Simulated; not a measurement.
# Zn2O6As2, PBE: a self-consistent calculation at fixed positions

Program: an electronic-structure code (development build), plane waves with its own PAW datasets. The cell is a known structure type with other elements put in, then strained and with its atoms displaced. It was generated, and needn't be a real material.

## Input

Lengths are in Å, energies in eV and positions fractional. Keys for the starting density, mixing and convergence are left out.

```yaml
crystal:
  lattice:
    - [2.675176, 4.56155, 0.050799]
    - [-2.360427, 4.379829, -0.025217]
    - [-0.041784, -2.968193, 4.179592]
  atoms:
    - { symbol: Zn, position: [0.001885, 0.014796, 0.010369] }
    - { symbol: Zn, position: [0.496896, 0.494995, 0.485618] }
    - { symbol: O, position: [0.475968, 0.436849, 0.864451] }
    - { symbol: O, position: [0.931003, 0.488622, 0.870266] }
    - { symbol: O, position: [0.419973, 0.964806, 0.85334] }
    - { symbol: O, position: [0.443849, 0.934348, 0.368887] }
    - { symbol: O, position: [0.912301, 0.011405, 0.381107] }
    - { symbol: O, position: [0.971225, 0.47853, 0.377219] }
    - { symbol: As, position: [0.221037, 0.209593, 0.637628] }
    - { symbol: As, position: [0.720366, 0.723666, 0.160535] }
kpoints:
  mp_grid: { grid: [4, 5, 4], shift: [0.0, 0.0, 0.5] }
magnetization:
  spin_polarized: false
scf:
  occupations: { method: fermi_dirac }
  lower_state_search: "off"
hamiltonian:
  pseudopotentials: { kind: paw }
  xc: pbe
basis:
  ecutwfc: 420
```

## Result

- Free energy: -19744.5141 eV per cell, -1974.4514 eV per atom (its zero depends on the PAW datasets)
- Energy extrapolated to zero smearing: -19744.4847 eV per cell
- Valence electrons: 90
- k-points at the start of the run: 40
- Spin: not polarised

Electrons near each atom are the smooth valence density's integral over a sphere (radii in Å: Zn 1.40, O 0.95, As 1.40). The spheres may overlap, only waves up to 11 Å⁻¹ are summed, and the values aren't ionic charges.

| Atom | Electrons |
|---|---|
| Zn 1 | 11.22 |
| Zn 2 | 11.22 |
| O 3 | 5.84 |
| O 4 | 5.82 |
| O 5 | 5.95 |
| O 6 | 5.92 |
| O 7 | 5.87 |
| O 8 | 5.98 |
| As 9 | 16.76 |
| As 10 | 16.67 |

Long-wave Fourier components of the smooth valence density, as its integral over the cell times exp(-iG·r), in electrons:

| h k l | d, Å | Re | Im |
|---|---|---|---|
| 1 0 0 | 4.291 | -0.36 | 0.45 |
| 1 1 -1 | 4.199 | 0.39 | -0.33 |
| 0 0 1 | 4.187 | -2.20 | -1.56 |
| 0 1 0 | 3.998 | 0.81 | -1.20 |
| 1 1 0 | 3.645 | -9.53 | -14.7 |
| 1 0 -1 | 3.618 | -9.52 | 14.1 |
| 0 1 -1 | 3.559 | -9.63 | 13.0 |
| 2 1 -1 | 2.643 | 25.5 | -3.69 |
| 1 0 1 | 2.614 | 24.3 | 6.15 |
| 1 1 -2 | 2.563 | 22.9 | -7.20 |
| 1 -1 0 | 2.512 | 24.2 | -1.03 |
| 0 1 1 | 2.498 | 22.4 | 6.35 |
| 1 2 -1 | 2.483 | 24.5 | 0.92 |
| 2 1 0 | 2.255 | -3.94 | 1.05 |

This state isn't known to be the ground state.
